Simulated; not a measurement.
# Cs4F8O2Sb2, r2SCAN: a self-consistent calculation at fixed positions

Program: an electronic-structure code (development build), plane waves with its own PAW datasets. The cell is a known structure type with other elements put in, at an estimated volume, with no exact symmetry. It was generated, and needn't be a real material.

## Input

Lengths are in Å, energies in eV and positions fractional. Keys for the starting density, mixing and convergence are left out.

```yaml
crystal:
  lattice:
    - [6.50321663, -0.06480584, -0.04421195]
    - [3.32246547, -7.62537975, -0.02956733]
    - [0.04735515, -0.0073088, -7.06858033]
  atoms:
    - { symbol: Cs, position: [0.557285, 0.879374, 0.786593] }
    - { symbol: Cs, position: [0.419713, 0.141436, 0.241739] }
    - { symbol: F, position: [0.109402, 0.210802, 0.981016] }
    - { symbol: F, position: [0.901814, 0.789045, 0.457658] }
    - { symbol: F, position: [0.31052, 0.799315, 0.061271] }
    - { symbol: F, position: [0.662794, 0.232609, 0.556301] }
    - { symbol: F, position: [0.882596, 0.791394, 0.072822] }
    - { symbol: F, position: [0.142147, 0.252404, 0.586097] }
    - { symbol: F, position: [0.695413, 0.190697, 0.971221] }
    - { symbol: F, position: [0.329676, 0.76052, 0.416557] }
    - { symbol: Cs, position: [0.22817, 0.508805, 0.733949] }
    - { symbol: Cs, position: [0.775853, 0.479502, 0.302153] }
    - { symbol: O, position: [0.756688, 0.44673, 0.757989] }
    - { symbol: O, position: [0.222846, 0.561236, 0.259501] }
    - { symbol: Sb, position: [0.892679, 0.19495, 0.750235] }
    - { symbol: Sb, position: [0.080954, 0.78146, 0.235767] }
kpoints:
  mp_grid: { grid: [3, 3, 3], shift: [0.0, 0.5, 0.0] }
magnetization:
  spin_polarized: false
scf:
  occupations: { method: fermi_dirac }
  lower_state_search: "off"
hamiltonian:
  pseudopotentials: { kind: paw }
  xc: r2scan
basis:
  ecutwfc: 500
```

## Result

- Free energy: -43364.0652 eV per cell, -2710.2541 eV per atom (its zero depends on the PAW datasets)
- Energy extrapolated to zero smearing: -43363.9464 eV per cell
- Valence electrons: 134
- k-points at the start of the run: 14
- Spin: not polarised

Electrons near each atom are the smooth valence density's integral over a sphere (radii in Å: Cs 1.40, F 0.96, O 0.95, Sb 1.40). The spheres may overlap, only waves up to 11 Å⁻¹ are summed, and the values aren't ionic charges.

| Atom | Electrons |
|---|---|
| Cs 1 | 6.69 |
| Cs 2 | 6.71 |
| F 3 | 6.72 |
| F 4 | 6.76 |
| F 5 | 6.74 |
| F 6 | 6.77 |
| F 7 | 6.89 |
| F 8 | 6.73 |
| F 9 | 6.75 |
| F 10 | 6.73 |
| Cs 11 | 6.70 |
| Cs 12 | 6.69 |
| O 13 | 5.63 |
| O 14 | 5.90 |
| Sb 15 | 13.44 |
| Sb 16 | 14.85 |

Long-wave Fourier components of the smooth valence density, as its integral over the cell times exp(-iG·r), in electrons:

| h k l | d, Å | Re | Im |
|---|---|---|---|
| 0 1 0 | 7.592 | 1.99 | -0.77 |
| 0 0 1 | 7.068 | 1.23 | -2.43 |
| 1 1 0 | 6.019 | 16.3 | 5.41 |
| 1 0 0 | 5.936 | 20.2 | -0.46 |
| 0 1 1 | 5.178 | 43.3 | 1.26 |
| 0 1 -1 | 5.168 | -25.9 | 0.04 |
| 1 1 1 | 4.613 | 20.6 | -2.61 |
| 1 0 1 | 4.572 | -18.4 | -1.69 |
| 1 1 -1 | 4.553 | -19.6 | -2.30 |
| 1 0 -1 | 4.520 | 20.8 | 1.56 |
| 1 2 0 | 4.032 | -21.6 | 3.05 |
| 1 -1 0 | 3.957 | -20.2 | 0.32 |
| 0 2 0 | 3.796 | -44.6 | -0.49 |
| 0 0 2 | 3.534 | -9.32 | -3.93 |

This state isn't known to be the ground state.
